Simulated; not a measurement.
# NaCrSe2, PBE with spin-orbit coupling: a self-consistent calculation at fixed positions

Program: an electronic-structure code (development build), plane waves with its own PAW datasets. The cell matches entry 9012110 of the Crystallography Open Database, at 0.991 times its volume per atom.

## Input

Lengths are in Å, energies in eV and positions fractional. Keys for the starting density, mixing and convergence are left out.

```yaml
crystal:
  lattice:
    - [1.860547, 3.222555, 0.0]
    - [-1.860547, 3.222555, 0.0]
    - [0.0, -2.14837, 6.725416]
  atoms:
    - { symbol: Na, position: [0.5, 0.5, 0.5] }
    - { symbol: Cr, position: [0.0, 0.0, 0.0] }
    - { symbol: Se, position: [0.2655, 0.2655, 0.7965] }
    - { symbol: Se, position: [0.7345, 0.7345, 0.2035] }
kpoints:
  mp_grid: { grid: [6, 6, 3], shift: [0.5, 0.5, 0.5] }
magnetization:
  noncollinear: true
  spin_orbit: true
scf:
  occupations: { method: fermi_dirac }
hamiltonian:
  pseudopotentials: { kind: paw_fr }
  xc: pbe
basis:
  ecutwfc: 420
```

## Result

- Free energy: -15804.6956 eV per cell, -3951.1739 eV per atom (its zero depends on the PAW datasets)
- Energy extrapolated to zero smearing: -15804.5827 eV per cell
- Valence electrons: 55
- k-points at the start of the run: 33
- Spin: spinor wavefunctions, with every site's spin moment under 0.01 μB

Electrons near each atom are the smooth valence density's integral over a sphere (radii in Å: Na 1.40, Cr 1.40, Se 1.40). The spheres may overlap, only waves up to 11 Å⁻¹ are summed, and the values aren't ionic charges.

| Atom | Electrons |
|---|---|
| Na 1 | 8.28 |
| Cr 2 | 13.30 |
| Se 3 | 15.09 |
| Se 4 | 15.09 |

Long-wave Fourier components of the smooth valence density, as its integral over the cell times exp(-iG·r), in electrons:

| h k l | d, Å | Re | Im |
|---|---|---|---|
| 0 0 1 | 6.725 | 12.9 | 0.00 |
| 0 0 2 | 3.363 | -2.61 | 0.00 |
| 1 1 -1 | 3.182 | 0.74 | 0.00 |
| 0 1 0 | 3.182 | 0.74 | 0.00 |
| 1 0 0 | 3.182 | 0.74 | 0.00 |
| 0 1 -1 | 3.070 | -5.53 | 0.00 |
| 1 0 -1 | 3.070 | -5.53 | 0.00 |
| 1 1 0 | 3.070 | -5.53 | 0.00 |
| 0 1 1 | 2.716 | 33.8 | 0.00 |
| 1 0 1 | 2.716 | 33.8 | 0.00 |
| 1 1 -2 | 2.716 | 33.8 | 0.00 |
| 0 1 -2 | 2.518 | -6.88 | 0.00 |
| 1 0 -2 | 2.518 | -6.88 | 0.00 |
| 1 1 1 | 2.518 | -6.88 | 0.00 |

A later search on this cell and these settings reached a state 327 meV per atom lower, so the state above isn't the ground state.
